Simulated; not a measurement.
# Be2O2, PBE: a self-consistent calculation at fixed positions

Program: an electronic-structure code (development build), plane waves with its own PAW datasets. The cell matches entry 1010943 of the Crystallography Open Database, at 1.026 times its volume per atom.

## Input

Lengths are in Å, energies in eV and positions fractional. Keys for the starting density, mixing and convergence are left out.

```yaml
crystal:
  lattice:
    - [2.707798, 0.0, 0.0]
    - [-1.353899, 2.345023, 0.0]
    - [0.0, 0.0, 4.406096]
  atoms:
    - { symbol: Be, position: [0.3333, 0.6667, 0.0] }
    - { symbol: Be, position: [0.6666, 0.3333, 0.5] }
    - { symbol: O, position: [0.3333, 0.6667, 0.375] }
    - { symbol: O, position: [0.6666, 0.3333, 0.875] }
kpoints:
  mp_grid: { grid: [8, 8, 4], shift: [0.0, 0.0, 0.5] }
magnetization:
  spin_polarized: false
scf:
  occupations: { method: fermi_dirac }
  lower_state_search: "off"
hamiltonian:
  pseudopotentials: { kind: paw }
  xc: pbe
basis:
  ecutwfc: 420
```

## Result

- Free energy: -1326.4067 eV per cell, -331.6017 eV per atom (its zero depends on the PAW datasets)
- Energy extrapolated to zero smearing: -1326.4067 eV per cell
- Valence electrons: 16
- k-points at the start of the run: 42
- Spin: not polarised

Electrons near each atom are the smooth valence density's integral over a sphere (radii in Å: Be 1.31, O 0.95). The spheres may overlap, only waves up to 11 Å⁻¹ are summed, and the values aren't ionic charges.

| Atom | Electrons |
|---|---|
| Be 1 | 4.32 |
| Be 2 | 4.32 |
| O 3 | 5.93 |
| O 4 | 5.93 |

Long-wave Fourier components of the smooth valence density, as its integral over the cell times exp(-iG·r), in electrons:

| h k l | d, Å | Re | Im |
|---|---|---|---|
| 0 1 0 | 2.345 | -4.00 | 0.00 |
| 1 0 0 | 2.345 | -4.01 | 0.00 |
| 1 -1 0 | 2.345 | -4.01 | 0.00 |
| 0 0 2 | 2.203 | 0.37 | 7.02 |
| 0 1 1 | 2.070 | 3.97 | -3.73 |
| 0 1 -1 | 2.070 | -3.97 | -3.73 |
| 1 0 1 | 2.070 | -3.97 | 3.73 |
| 1 0 -1 | 2.070 | 3.97 | 3.73 |
| 1 -1 1 | 2.070 | 3.97 | -3.73 |
| 1 -1 -1 | 2.070 | -3.97 | -3.73 |
| 0 1 2 | 1.606 | 0.00 | -2.09 |
| 0 1 -2 | 1.606 | 0.00 | 2.09 |
| 1 0 2 | 1.606 | 0.00 | -2.09 |
| 1 0 -2 | 1.606 | 0.00 | 2.09 |

This state isn't known to be the ground state.
